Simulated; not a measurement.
# Cs2YCl6Na, a composed functional: a self-consistent calculation at fixed positions

Program: an electronic-structure code (development build), plane waves with its own PAW datasets. The cell is strained, with displaced atoms. It was generated, and needn't be a real material.

## Input

Lengths are in Å, energies in eV and positions fractional. Keys for the starting density, mixing and convergence are left out.

```yaml
crystal:
  lattice:
    - [0.027455, 5.262481, 5.360557]
    - [5.312349, 0.028001, 5.360011]
    - [5.258721, 5.208308, 0.081628]
  atoms:
    - { symbol: Cs, position: [0.261948, 0.220086, 0.27668] }
    - { symbol: Cs, position: [0.823293, 0.697398, 0.73138] }
    - { symbol: "Y", position: [0.99096, 0.988717, 0.998321] }
    - { symbol: Cl, position: [0.742199, 0.236328, 0.255685] }
    - { symbol: Cl, position: [0.255366, 0.714676, 0.271118] }
    - { symbol: Cl, position: [0.231433, 0.736119, 0.792421] }
    - { symbol: Cl, position: [0.700555, 0.282535, 0.799337] }
    - { symbol: Cl, position: [0.223356, 0.303801, 0.734107] }
    - { symbol: Cl, position: [0.751833, 0.81595, 0.175567] }
    - { symbol: Na, position: [0.480375, 0.506281, 0.51723] }
kpoints:
  mp_grid: { grid: [2, 2, 2], shift: [0, 0, 0] }
magnetization:
  spin_polarized: false
scf:
  occupations: { method: fermi_dirac, width: 0.1123 }
hamiltonian:
  pseudopotentials: { kind: paw }
  xc: { exchange: pbesol, correlation: pbesol, exx: { coeff: 0.428 } }
total_charge: 2
basis:
  ecutwfc: 420
```

## Result

The hybrid ran on the mesh above. Its free energy and density were then corrected to a 3×3×3 mesh, by adding the change that a PBEsol run showed between the two meshes.

- Free energy: -23025.6485 eV per cell, -2302.5648 eV per atom (its zero depends on the PAW datasets)
- Valence electrons: 78
- k-points at the start of the run: 8
- Spin: not polarised

Electrons near each atom are the smooth valence density's integral over a sphere (radii in Å: Cs 1.40, Y 1.40, Cl 1.28, Na 1.40). The spheres may overlap, only waves up to 11 Å⁻¹ are summed, and the values aren't ionic charges.

| Atom | Electrons |
|---|---|
| Cs 1 | 6.65 |
| Cs 2 | 6.67 |
| Y 3 | 8.99 |
| Cl 4 | 6.05 |
| Cl 5 | 6.05 |
| Cl 6 | 6.24 |
| Cl 7 | 6.07 |
| Cl 8 | 6.06 |
| Cl 9 | 6.34 |
| Na 10 | 8.40 |

Long-wave Fourier components of the smooth valence density, as its integral over the cell times exp(-iG·r), in electrons:

| h k l | d, Å | Re | Im |
|---|---|---|---|
| 1 1 1 | 6.138 | 2.61 | 1.48 |
| 1 0 0 | 6.096 | 2.47 | -1.32 |
| 0 1 0 | 6.095 | -2.49 | 0.69 |
| 0 0 1 | 6.013 | 3.20 | 1.16 |
| 1 1 0 | 5.319 | 15.2 | 8.77 |
| 0 1 1 | 5.271 | 14.6 | -5.79 |
| 1 0 1 | 5.221 | 14.9 | 8.29 |
| 1 2 1 | 3.773 | 13.1 | 4.88 |
| 2 1 1 | 3.755 | 12.7 | -0.66 |
| 1 -1 0 | 3.719 | 11.5 | -0.16 |
| 1 0 -1 | 3.716 | 12.2 | 2.87 |
| 1 1 2 | 3.700 | 13.2 | 5.58 |
| 0 1 -1 | 3.697 | 14.8 | 8.75 |
| 2 2 1 | 3.225 | 0.31 | 1.41 |

This state isn't known to be the ground state.
